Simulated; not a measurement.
# Cu4Fe4P8, r2SCAN: a self-consistent calculation at fixed positions

Program: an electronic-structure code (development build), plane waves with its own PAW datasets. The cell is a known structure type with other elements put in, at an estimated volume. It was generated, and needn't be a real material.

## Input

Lengths are in Å, energies in eV and positions fractional. Keys for the starting density, mixing and convergence are left out.

```yaml
crystal:
  lattice:
    - [5.135569, 0.0, 0.0]
    - [0.0, 5.135569, 0.0]
    - [0.0, 0.0, 10.260924]
  atoms:
    - { symbol: Cu, position: [0.0, 0.0, 0.0] }
    - { symbol: Cu, position: [0.0, 0.0, 0.5] }
    - { symbol: Cu, position: [0.0, 0.0, 0.25] }
    - { symbol: Cu, position: [0.0, 0.0, 0.75] }
    - { symbol: Fe, position: [0.0, 0.5, 0.0001] }
    - { symbol: Fe, position: [0.5, 0.0, 0.9999] }
    - { symbol: Fe, position: [0.0, 0.5, 0.4999] }
    - { symbol: Fe, position: [0.5, 0.0, 0.5001] }
    - { symbol: P, position: [0.2487, 0.2597, 0.1254] }
    - { symbol: P, position: [0.2597, 0.7513, 0.8746] }
    - { symbol: P, position: [0.7513, 0.7403, 0.1254] }
    - { symbol: P, position: [0.7403, 0.2487, 0.8746] }
    - { symbol: P, position: [0.2487, 0.7403, 0.3746] }
    - { symbol: P, position: [0.2597, 0.2487, 0.6254] }
    - { symbol: P, position: [0.7513, 0.2597, 0.3746] }
    - { symbol: P, position: [0.7403, 0.7513, 0.6254] }
kpoints:
  mp_grid: { grid: [4, 4, 2], shift: [0.5, 0.5, 0.0] }
magnetization:
  spin_polarized: false
scf:
  occupations: { method: fermi_dirac }
  lower_state_search: "off"
hamiltonian:
  pseudopotentials: { kind: paw }
  xc: r2scan
basis:
  ecutwfc: 500
```

## Result

- Free energy: -50538.4379 eV per cell, -3158.6524 eV per atom (its zero depends on the PAW datasets)
- Energy extrapolated to zero smearing: -50538.2408 eV per cell
- Valence electrons: 180
- k-points at the start of the run: 6
- Spin: not polarised

Electrons near each atom are the smooth valence density's integral over a sphere (radii in Å: Cu 1.40, Fe 1.40, P 1.39). The spheres may overlap, only waves up to 11 Å⁻¹ are summed, and the values aren't ionic charges.

| Atom | Electrons |
|---|---|
| Cu 1 | 19.35 |
| Cu 2 | 19.35 |
| Cu 3 | 19.06 |
| Cu 4 | 19.06 |
| Fe 5 | 16.21 |
| Fe 6 | 16.21 |
| Fe 7 | 16.21 |
| Fe 8 | 16.21 |
| P 9 | 4.79 |
| P 10 | 4.79 |
| P 11 | 4.79 |
| P 12 | 4.79 |
| P 13 | 4.79 |
| P 14 | 4.79 |
| P 15 | 4.79 |
| P 16 | 4.79 |

Long-wave Fourier components of the smooth valence density, as its integral over the cell times exp(-iG·r), in electrons:

| h k l | d, Å | Re | Im |
|---|---|---|---|
| 0 1 0 | 5.136 | 67.7 | 0.00 |
| 1 0 0 | 5.136 | 67.7 | 0.00 |
| 0 0 2 | 5.130 | 56.2 | 0.00 |
| 0 1 1 | 4.593 | 0.00 | 0.68 |
| 0 1 -1 | 4.593 | 0.00 | -0.68 |
| 1 0 1 | 4.593 | 0.00 | -0.68 |
| 1 0 -1 | 4.593 | 0.00 | 0.68 |
| 1 1 0 | 3.631 | 12.2 | 0.00 |
| 1 -1 0 | 3.631 | 12.2 | 0.00 |
| 0 1 2 | 3.630 | -0.05 | 0.00 |
| 0 1 -2 | 3.630 | -0.05 | 0.00 |
| 1 0 2 | 3.630 | -0.05 | 0.00 |
| 1 0 -2 | 3.630 | -0.05 | 0.00 |
| 1 1 2 | 2.964 | -45.4 | 13.5 |

This state isn't known to be the ground state.
